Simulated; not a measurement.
# N8, r2SCAN: a self-consistent calculation at fixed positions

Program: an electronic-structure code (development build), plane waves with its own PAW datasets. The cell is strained, with displaced atoms. It was generated, and needn't be a real material.

## Input

Lengths are in Å, energies in eV and positions fractional. Keys for the starting density, mixing and convergence are left out.

```yaml
crystal:
  lattice:
    - [5.67595817, -0.00494118, 0.00633246]
    - [-0.00494118, 5.66887974, -0.00643039]
    - [0.00633246, -0.00643039, 5.67430956]
  atoms:
    - { symbol: "N", position: [0.03837687, 0.06084372, 0.04507914] }
    - { symbol: "N", position: [0.4505534, 0.94729726, 0.5281097] }
    - { symbol: "N", position: [0.55641418, 0.44288026, 0.93761469] }
    - { symbol: "N", position: [0.9522837, 0.55122643, 0.44319624] }
    - { symbol: "N", position: [0.94402596, 0.94560662, 0.95338506] }
    - { symbol: "N", position: [0.54833979, 0.08011667, 0.45822186] }
    - { symbol: "N", position: [0.42933443, 0.55074466, 0.05813354] }
    - { symbol: "N", position: [0.04815107, 0.43763121, 0.55268432] }
kpoints:
  mp_grid: { grid: [3, 3, 3], shift: [0.0, 0.0, 0.0] }
magnetization:
  spin_polarized: false
scf:
  occupations: { method: fermi_dirac }
  lower_state_search: "off"
hamiltonian:
  pseudopotentials: { kind: paw }
  xc: r2scan
basis:
  ecutwfc: 500
```

## Result

- Free energy: -3076.5741 eV per cell, -384.5718 eV per atom (its zero depends on the PAW datasets)
- Energy extrapolated to zero smearing: -3076.5741 eV per cell
- Valence electrons: 40
- k-points at the start of the run: 14
- Spin: not polarised

Electrons near each atom are the smooth valence density's integral over a sphere (radii in Å: N 1.02). The spheres may overlap, only waves up to 11 Å⁻¹ are summed, and the values aren't ionic charges.

| Atom | Electrons |
|---|---|
| N 1 | 5.97 |
| N 2 | 5.87 |
| N 3 | 5.28 |
| N 4 | 5.73 |
| N 5 | 5.97 |
| N 6 | 5.87 |
| N 7 | 5.28 |
| N 8 | 5.73 |

Long-wave Fourier components of the smooth valence density, as its integral over the cell times exp(-iG·r), in electrons:

| h k l | d, Å | Re | Im |
|---|---|---|---|
| 1 0 0 | 5.676 | 0.37 | 0.06 |
| 0 0 1 | 5.674 | -0.29 | -0.33 |
| 0 1 0 | 5.669 | -0.30 | -1.31 |
| 1 0 1 | 4.017 | 0.34 | 0.23 |
| 0 1 -1 | 4.015 | -0.21 | 0.67 |
| 1 -1 0 | 4.014 | -0.36 | 0.25 |
| 1 0 -1 | 4.008 | 1.30 | 0.08 |
| 1 1 0 | 4.008 | 0.29 | 0.92 |
| 0 1 1 | 4.006 | 0.50 | 0.42 |
| 1 -1 1 | 3.282 | 23.4 | 1.59 |
| 1 1 -1 | 3.273 | 22.9 | 0.16 |
| 1 1 1 | 3.273 | 23.1 | 0.73 |
| 1 -1 -1 | 3.272 | 23.0 | 0.49 |
| 2 0 0 | 2.838 | 19.4 | 0.96 |

This state isn't known to be the ground state.
